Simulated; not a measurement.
# Re2Co2As2O2, PBE with spin-orbit coupling: a self-consistent calculation at fixed positions

Program: an electronic-structure code (development build), plane waves with its own PAW datasets. The cell is a known structure type with other elements put in, then strained and with its atoms displaced. It was generated, and needn't be a real material.

## Input

Lengths are in Å, energies in eV and positions fractional. Keys for the starting density, mixing and convergence are left out.

```yaml
crystal:
  lattice:
    - [3.668247, -0.051989, 0.069829]
    - [-0.051989, 3.694136, -0.019028]
    - [0.140009, -0.038151, 7.550525]
  atoms:
    - { symbol: Re, position: [0.237068, 0.277122, 0.140889] }
    - { symbol: Re, position: [0.756676, 0.748307, 0.897041] }
    - { symbol: Co, position: [0.75797, 0.227305, 0.504955] }
    - { symbol: Co, position: [0.175184, 0.715978, 0.503474] }
    - { symbol: As, position: [0.253759, 0.291791, 0.685089] }
    - { symbol: As, position: [0.707929, 0.783608, 0.334789] }
    - { symbol: O, position: [0.740049, 0.274134, 0.988628] }
    - { symbol: O, position: [0.240873, 0.698201, 0.014972] }
kpoints:
  mp_grid: { grid: [5, 5, 3], shift: [0.0, 0.0, 0.0] }
magnetization:
  noncollinear: true
  spin_orbit: true
scf:
  occupations: { method: fermi_dirac, width: 0.0617 }
hamiltonian:
  pseudopotentials: { kind: paw_fr }
  xc: pbe
basis:
  ecutwfc: 420
```

## Result

- Free energy: -42881.8394 eV per cell, -5360.2299 eV per atom (its zero depends on the PAW datasets)
- Energy extrapolated to zero smearing: -42881.7921 eV per cell
- Valence electrons: 106
- k-points at the start of the run: 38
- Spin: spinor wavefunctions, with every site's spin moment under 0.01 μB

Electrons near each atom are the smooth valence density's integral over a sphere (radii in Å: Re 1.40, Co 1.39, As 1.40, O 0.95). The spheres may overlap, only waves up to 11 Å⁻¹ are summed, and the values aren't ionic charges.

| Atom | Electrons |
|---|---|
| Re 1 | 13.81 |
| Re 2 | 13.95 |
| Co 3 | 17.39 |
| Co 4 | 17.38 |
| As 5 | 14.53 |
| As 6 | 14.72 |
| O 7 | 5.85 |
| O 8 | 5.89 |

Long-wave Fourier components of the smooth valence density, as its integral over the cell times exp(-iG·r), in electrons:

| h k l | d, Å | Re | Im |
|---|---|---|---|
| 0 0 1 | 7.546 | -14.3 | -0.78 |
| 0 0 2 | 3.773 | 24.8 | -0.22 |
| 0 1 0 | 3.693 | -5.65 | -0.11 |
| 1 0 0 | 3.665 | 4.94 | 1.15 |
| 1 0 1 | 3.346 | 0.95 | 1.05 |
| 0 1 -1 | 3.329 | -9.35 | 3.57 |
| 0 1 1 | 3.305 | 4.69 | -2.93 |
| 1 0 -1 | 3.250 | -9.80 | -2.84 |
| 1 0 2 | 2.679 | -22.2 | 4.11 |
| 0 1 -2 | 2.652 | 25.2 | 0.02 |
| 1 -1 0 | 2.639 | 0.40 | 7.31 |
| 0 1 2 | 2.627 | -28.3 | 9.32 |
| 1 0 -2 | 2.581 | 35.5 | 8.92 |
| 1 1 0 | 2.566 | -3.33 | 12.5 |

This state isn't known to be the ground state.
